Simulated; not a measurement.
# Mg8C12H, r2SCAN: a self-consistent calculation at fixed positions

Program: an electronic-structure code (development build), plane waves with its own PAW datasets. The cell is a crystal's, with a point defect. It was generated, and needn't be a real material.

## Input

Lengths are in Å, energies in eV and positions fractional. Keys for the starting density, mixing and convergence are left out.

```yaml
crystal:
  lattice:
    - [1.222987, 4.7922, 4.969487]
    - [4.970593, -4.769668, -0.061432]
    - [1.235989, 2.335247, -4.92339]
  atoms:
    - { symbol: Mg, position: [0.325291, 0.580057, 0.530167] }
    - { symbol: Mg, position: [0.296697, 0.051529, 0.515209] }
    - { symbol: Mg, position: [0.820179, 0.806907, 0.025293] }
    - { symbol: Mg, position: [0.798038, 0.315508, 0.992046] }
    - { symbol: Mg, position: [0.190428, 0.681234, 0.989855] }
    - { symbol: Mg, position: [0.208272, 0.20301, 0.001051] }
    - { symbol: Mg, position: [0.694353, 0.943706, 0.482269] }
    - { symbol: Mg, position: [0.69839, 0.446117, 0.501206] }
    - { symbol: C, position: [0.022216, 0.159717, 0.272907] }
    - { symbol: C, position: [0.02482, 0.660635, 0.282006] }
    - { symbol: C, position: [0.520991, 0.912794, 0.804403] }
    - { symbol: C, position: [0.496566, 0.400856, 0.756117] }
    - { symbol: C, position: [0.495535, 0.587094, 0.243288] }
    - { symbol: C, position: [0.474494, 0.096467, 0.218337] }
    - { symbol: C, position: [0.951354, 0.338276, 0.728871] }
    - { symbol: C, position: [0.978043, 0.844311, 0.722732] }
    - { symbol: C, position: [0.003678, 0.260197, 0.486027] }
    - { symbol: C, position: [0.012762, 0.744771, 0.51116] }
    - { symbol: C, position: [0.51203, 0.495499, 0.007508] }
    - { symbol: C, position: [0.509859, 0.997268, 0.006206] }
    - { symbol: H, position: [0.491752, 0.737069, 0.88488] }
kpoints:
  mp_grid: { grid: [3, 3, 4], shift: [0.5, 0.0, 0.0] }
magnetization:
  spin_polarized: false
scf:
  occupations: { method: cold, width: 0.025 }
  lower_state_search: "off"
hamiltonian:
  pseudopotentials: { kind: paw }
  xc: r2scan
basis:
  ecutwfc: 500
```

## Result

- Free energy: -18438.7913 eV per cell, -878.0377 eV per atom (its zero depends on the PAW datasets)
- Energy extrapolated to zero smearing: -18438.7912 eV per cell
- Valence electrons: 129
- k-points at the start of the run: 19
- Spin: not polarised

Electrons near each atom are the smooth valence density's integral over a sphere (radii in Å: Mg 1.40, C 1.06, H 0.66). The spheres may overlap, only waves up to 11 Å⁻¹ are summed, and the values aren't ionic charges.

| Atom | Electrons |
|---|---|
| Mg 1 | 9.19 |
| Mg 2 | 9.06 |
| Mg 3 | 9.11 |
| Mg 4 | 9.16 |
| Mg 5 | 9.05 |
| Mg 6 | 9.07 |
| Mg 7 | 9.00 |
| Mg 8 | 9.19 |
| C 9 | 4.13 |
| C 10 | 4.14 |
| C 11 | 4.54 |
| C 12 | 4.06 |
| C 13 | 4.02 |
| C 14 | 4.03 |
| C 15 | 3.86 |
| C 16 | 4.03 |
| C 17 | 4.13 |
| C 18 | 4.39 |
| C 19 | 4.27 |
| C 20 | 4.70 |
| H 21 | 0.74 |

Long-wave Fourier components of the smooth valence density, as its integral over the cell times exp(-iG·r), in electrons:

| h k l | d, Å | Re | Im |
|---|---|---|---|
| 0 1 0 | 6.230 | -1.30 | 1.62 |
| 1 0 0 | 6.093 | -1.50 | 0.34 |
| 1 -1 0 | 5.681 | -0.30 | -1.38 |
| 0 0 1 | 5.152 | 0.58 | 1.21 |
| 1 0 -1 | 4.936 | 5.00 | 0.90 |
| 0 1 -1 | 4.588 | -0.77 | 1.04 |
| 1 -1 -1 | 4.048 | -0.37 | 2.43 |
| 1 1 -1 | 3.711 | -4.16 | -0.18 |
| 1 1 0 | 3.666 | 1.13 | -0.68 |
| 1 -1 1 | 3.621 | -0.63 | -2.72 |
| 0 1 1 | 3.550 | -0.29 | -3.30 |
| 1 -2 0 | 3.399 | 7.55 | 1.00 |
| 1 0 1 | 3.368 | 7.55 | -1.29 |
| 2 -1 0 | 3.332 | -0.68 | -3.57 |

This state isn't known to be the ground state.
